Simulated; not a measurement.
# Tm2Ge6, PBE: a self-consistent calculation at fixed positions

Program: an electronic-structure code (development build), plane waves with its own PAW datasets. The cell is a known structure type with other elements put in, then strained and with its atoms displaced. It was generated, and needn't be a real material.

## Input

Lengths are in Å, energies in eV and positions fractional. Keys for the starting density, mixing and convergence are left out.

```yaml
crystal:
  lattice:
    - [4.045198, 0.054612, -0.085185]
    - [1.882624, -10.411431, -0.406321]
    - [0.082593, -0.137592, -4.020273]
  atoms:
    - { symbol: Tm, position: [0.425913, 0.155713, 0.725081] }
    - { symbol: Tm, position: [0.558606, 0.826544, 0.205015] }
    - { symbol: Ge, position: [0.009393, 0.931225, 0.707973] }
    - { symbol: Ge, position: [0.948512, 0.075302, 0.275691] }
    - { symbol: Ge, position: [0.796054, 0.405639, 0.756712] }
    - { symbol: Ge, position: [0.20623, 0.618461, 0.228964] }
    - { symbol: Ge, position: [0.678974, 0.620616, 0.76704] }
    - { symbol: Ge, position: [0.331538, 0.380136, 0.237895] }
kpoints:
  mp_grid: { grid: [5, 2, 5], shift: [0.0, 0.0, 0.0] }
magnetization:
  spin_polarized: false
scf:
  occupations: { method: fermi_dirac }
  lower_state_search: "off"
hamiltonian:
  pseudopotentials: { kind: paw }
  xc: pbe
basis:
  ecutwfc: 420
```

## Result

- Free energy: -51594.3778 eV per cell, -6449.2972 eV per atom (its zero depends on the PAW datasets)
- Energy extrapolated to zero smearing: -51594.0063 eV per cell
- Valence electrons: 130
- k-points at the start of the run: 26
- Spin: not polarised

Electrons near each atom are the smooth valence density's integral over a sphere (radii in Å: Tm 1.40, Ge 1.40). The spheres may overlap, only waves up to 11 Å⁻¹ are summed, and the values aren't ionic charges.

| Atom | Electrons |
|---|---|
| Tm 1 | 20.89 |
| Tm 2 | 20.92 |
| Ge 3 | 13.13 |
| Ge 4 | 13.13 |
| Ge 5 | 12.92 |
| Ge 6 | 12.89 |
| Ge 7 | 13.02 |
| Ge 8 | 12.83 |

Long-wave Fourier components of the smooth valence density, as the integral over the cell of the density times exp(-iG·r), in electrons:

| h k l | d, Å | Re | Im |
|---|---|---|---|
| 0 1 0 | 10.417 | 6.10 | 2.41 |
| 0 2 0 | 5.208 | 3.15 | -3.58 |
| 0 0 1 | 4.010 | 1.49 | 0.29 |
| 1 0 0 | 3.989 | -15.5 | 1.60 |
| 1 1 0 | 3.946 | -5.69 | -1.18 |
| 0 1 1 | 3.833 | 12.5 | 8.15 |
| 0 1 -1 | 3.658 | -24.6 | 6.29 |
| 1 -1 0 | 3.538 | 15.4 | 0.83 |
| 0 3 0 | 3.472 | -7.14 | -8.06 |
| 1 2 0 | 3.450 | 18.4 | 4.09 |
| 0 2 1 | 3.291 | 9.23 | 10.6 |
| 0 2 -1 | 3.075 | -16.6 | -2.05 |
| 1 -2 0 | 2.944 | 34.6 | 3.16 |
| 1 1 1 | 2.894 | 8.74 | -9.21 |

This state isn't known to be the ground state. Spin polarisation was switched off, and a magnetic state may lie much lower.
